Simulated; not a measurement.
# Bi2PrBrO4, r2SCAN: a self-consistent calculation at fixed positions

Program: an electronic-structure code (development build), plane waves with its own PAW datasets. The cell matches entry 1526509 of the Crystallography Open Database, at 1.016 times its volume per atom.

## Input

Lengths are in Å, energies in eV and positions fractional. Keys for the starting density, mixing and convergence are left out.

```yaml
crystal:
  lattice:
    - [3.958923, 0.0, 0.0]
    - [0.0, 3.958923, 0.0]
    - [0.0, 0.0, 9.281223]
  atoms:
    - { symbol: Bi, position: [0.5, 0.5, 0.7234] }
    - { symbol: Bi, position: [0.5, 0.5, 0.2766] }
    - { symbol: Pr, position: [0.0, 0.0, 0.0] }
    - { symbol: Br, position: [0.0, 0.0, 0.5] }
    - { symbol: O, position: [0.5, 0.0, 0.84] }
    - { symbol: O, position: [0.0, 0.5, 0.84] }
    - { symbol: O, position: [0.5, 0.0, 0.16] }
    - { symbol: O, position: [0.0, 0.5, 0.16] }
kpoints:
  mp_grid: { grid: [5, 5, 2], shift: [0.0, 0.0, 0.5] }
magnetization:
  spin_polarized: false
scf:
  occupations: { method: fermi_dirac }
  lower_state_search: standard
hamiltonian:
  pseudopotentials: { kind: paw }
  xc: r2scan
basis:
  ecutwfc: 500
```

## Result

- Free energy: -36843.0844 eV per cell, -4605.3856 eV per atom (its zero depends on the PAW datasets)
- Energy extrapolated to zero smearing: -36842.9133 eV per cell
- Valence electrons: 74
- k-points at the start of the run: 25 (the crystal's symmetry wasn't imposed)
- Spin: not polarised

Electrons near each atom are the smooth valence density's integral over a sphere (radii in Å: Bi 1.40, Pr 1.40, Br 1.40, O 0.95). The spheres may overlap, only waves up to 11 Å⁻¹ are summed, and the values aren't ionic charges.

| Atom | Electrons |
|---|---|
| Bi 1 | 12.66 |
| Bi 2 | 12.66 |
| Pr 3 | 10.35 |
| Br 4 | 6.09 |
| O 5 | 5.71 |
| O 6 | 5.71 |
| O 7 | 5.71 |
| O 8 | 5.71 |

Long-wave Fourier components of the smooth valence density, as its integral over the cell times exp(-iG·r), in electrons:

| h k l | d, Å | Re | Im |
|---|---|---|---|
| 0 0 1 | 9.281 | 13.2 | 0.00 |
| 0 0 2 | 4.641 | -16.3 | 0.00 |
| 0 1 0 | 3.959 | -7.74 | 0.00 |
| 1 0 0 | 3.959 | -7.74 | 0.00 |
| 0 1 1 | 3.642 | 6.42 | 0.00 |
| 0 1 -1 | 3.642 | 6.42 | 0.00 |
| 1 0 1 | 3.642 | 6.42 | 0.00 |
| 1 0 -1 | 3.642 | 6.42 | 0.00 |
| 0 0 3 | 3.094 | -7.80 | 0.00 |
| 0 1 2 | 3.012 | 23.4 | 0.00 |
| 0 1 -2 | 3.012 | 23.4 | 0.00 |
| 1 0 2 | 3.012 | 23.4 | 0.00 |
| 1 0 -2 | 3.012 | 23.4 | 0.00 |
| 1 1 0 | 2.799 | 4.74 | 0.00 |

This state isn't known to be the ground state.
